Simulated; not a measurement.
# O6Se2Zn6N2, PBE: a self-consistent calculation at fixed positions

Program: an electronic-structure code (development build), plane waves with its own PAW datasets. The cell is a known structure type with other elements put in, then strained and with its atoms displaced. It was generated, and needn't be a real material.

## Input

Lengths are in Å, energies in eV and positions fractional. Keys for the starting density, mixing and convergence are left out.

```yaml
crystal:
  lattice:
    - [3.94009, 2.284623, 3.564228]
    - [-3.953282, 2.316528, 3.558392]
    - [0.021035, -4.58316, 3.549716]
  atoms:
    - { symbol: O, position: [0.194225, 0.143069, 0.816915] }
    - { symbol: O, position: [0.85185, 0.187997, 0.117228] }
    - { symbol: O, position: [0.134816, 0.852098, 0.183483] }
    - { symbol: O, position: [0.376495, 0.646642, 0.675839] }
    - { symbol: O, position: [0.624979, 0.684943, 0.362419] }
    - { symbol: O, position: [0.694927, 0.352338, 0.637258] }
    - { symbol: Se, position: [0.000181, 0.996708, 0.993979] }
    - { symbol: Se, position: [0.495218, 0.469614, 0.503914] }
    - { symbol: Zn, position: [0.992933, 0.842158, 0.529986] }
    - { symbol: Zn, position: [0.524477, 0.998897, 0.810837] }
    - { symbol: Zn, position: [0.828487, 0.524715, 0.998103] }
    - { symbol: Zn, position: [0.006253, 0.356049, 0.490731] }
    - { symbol: Zn, position: [0.331204, 0.49444, 0.021851] }
    - { symbol: Zn, position: [0.479017, 0.010562, 0.359657] }
    - { symbol: "N", position: [0.844339, 0.848343, 0.849455] }
    - { symbol: "N", position: [0.35805, 0.347442, 0.347698] }
kpoints:
  mp_grid: { grid: [3, 3, 3], shift: [0.0, 0.0, 0.0] }
magnetization:
  spin_polarized: false
scf:
  occupations: { method: cold, width: 0.0783 }
  lower_state_search: "off"
hamiltonian:
  pseudopotentials: { kind: paw }
  xc: pbe
basis:
  ecutwfc: 420
```

## Result

- Free energy: -35003.0317 eV per cell, -2187.6895 eV per atom (its zero depends on the PAW datasets)
- Energy extrapolated to zero smearing: -35003.0336 eV per cell
- Valence electrons: 150
- k-points at the start of the run: 14
- Spin: not polarised

Electrons near each atom are the smooth valence density's integral over a sphere (radii in Å: O 0.95, Se 1.40, Zn 1.40, N 1.02). The spheres may overlap, only waves up to 11 Å⁻¹ are summed, and the values aren't ionic charges.

| Atom | Electrons |
|---|---|
| O 1 | 5.76 |
| O 2 | 6.00 |
| O 3 | 5.93 |
| O 4 | 5.96 |
| O 5 | 5.85 |
| O 6 | 6.03 |
| Se 7 | 19.20 |
| Se 8 | 19.88 |
| Zn 9 | 11.28 |
| Zn 10 | 11.35 |
| Zn 11 | 11.27 |
| Zn 12 | 11.34 |
| Zn 13 | 11.21 |
| Zn 14 | 11.34 |
| N 15 | 5.31 |
| N 16 | 5.58 |

Long-wave Fourier components of the smooth valence density, as its integral over the cell times exp(-iG·r), in electrons:

| h k l | d, Å | Re | Im |
|---|---|---|---|
| 0 1 0 | 5.779 | -0.49 | -1.08 |
| 0 0 1 | 5.776 | -3.82 | 3.75 |
| 1 0 0 | 5.757 | -1.14 | 0.49 |
| 1 1 0 | 4.224 | 15.5 | 1.32 |
| 1 0 1 | 4.214 | 17.5 | 0.58 |
| 0 1 1 | 4.197 | 14.4 | 5.50 |
| 0 1 -1 | 3.981 | 15.6 | -1.40 |
| 1 0 -1 | 3.953 | 23.1 | 2.06 |
| 1 -1 0 | 3.947 | 17.8 | -3.10 |
| 1 1 1 | 3.557 | 2.18 | -0.67 |
| 1 1 -1 | 3.279 | 3.58 | 1.23 |
| 1 -1 1 | 3.270 | 2.91 | 2.85 |
| 1 -1 -1 | 3.247 | 2.91 | 1.72 |
| 0 2 0 | 2.889 | 34.3 | 16.8 |

This state isn't known to be the ground state.
